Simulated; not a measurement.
# Cu2CaS2, PBE: a self-consistent calculation at fixed positions

Program: an electronic-structure code (development build), plane waves with its own PAW datasets. The cell matches entry 4001658 of the Crystallography Open Database, at 1.036 times its volume per atom.

## Input

Lengths are in Å, energies in eV and positions fractional. Keys for the starting density, mixing and convergence are left out.

```yaml
crystal:
  lattice:
    - [3.98723607, 0.0, 0.0]
    - [-1.99361803, 3.45304763, 0.0]
    - [0.0, 0.0, 6.60120326]
  atoms:
    - { symbol: Cu, position: [0.3333, 0.6667, 0.37649] }
    - { symbol: Cu, position: [0.6667, 0.3333, 0.62351] }
    - { symbol: Ca, position: [0.0, 0.0, 0.0] }
    - { symbol: S, position: [0.3333, 0.6667, 0.7463] }
    - { symbol: S, position: [0.6667, 0.3333, 0.2537] }
kpoints:
  mp_grid: { grid: [5, 5, 3], shift: [0.0, 0.0, 0.5] }
magnetization:
  spin_polarized: false
scf:
  occupations: { method: fermi_dirac, width: 0.1031 }
  lower_state_search: "off"
hamiltonian:
  pseudopotentials: { kind: paw }
  xc: pbe
basis:
  ecutwfc: 420
```

## Result

- Free energy: -16875.9670 eV per cell, -3375.1934 eV per atom (its zero depends on the PAW datasets)
- Energy extrapolated to zero smearing: -16875.9669 eV per cell
- Valence electrons: 60
- k-points at the start of the run: 24
- Spin: not polarised

Electrons near each atom are the smooth valence density's integral over a sphere (radii in Å: Cu 1.40, Ca 1.40, S 1.32). The spheres may overlap, only waves up to 11 Å⁻¹ are summed, and the values aren't ionic charges.

| Atom | Electrons |
|---|---|
| Cu 1 | 18.48 |
| Cu 2 | 18.48 |
| Ca 3 | 8.45 |
| S 4 | 5.45 |
| S 5 | 5.45 |

Long-wave Fourier components of the smooth valence density, as its integral over the cell times exp(-iG·r), in electrons:

| h k l | d, Å | Re | Im |
|---|---|---|---|
| 0 0 1 | 6.601 | -17.2 | 0.00 |
| 1 -1 0 | 3.453 | -12.4 | 0.00 |
| 0 1 0 | 3.453 | -12.4 | 0.00 |
| 1 0 0 | 3.453 | -12.4 | 0.00 |
| 0 0 2 | 3.301 | 0.47 | 0.00 |
| 1 -1 1 | 3.060 | 29.3 | 0.00 |
| 1 -1 -1 | 3.060 | 3.10 | 0.00 |
| 0 1 1 | 3.060 | 29.3 | 0.00 |
| 0 1 -1 | 3.060 | 3.09 | 0.00 |
| 1 0 1 | 3.060 | 3.09 | 0.00 |
| 1 0 -1 | 3.060 | 29.3 | 0.00 |
| 1 -1 2 | 2.386 | -16.5 | 0.00 |
| 1 -1 -2 | 2.386 | 28.2 | 0.00 |
| 0 1 2 | 2.386 | -16.5 | 0.00 |

This state isn't known to be the ground state.
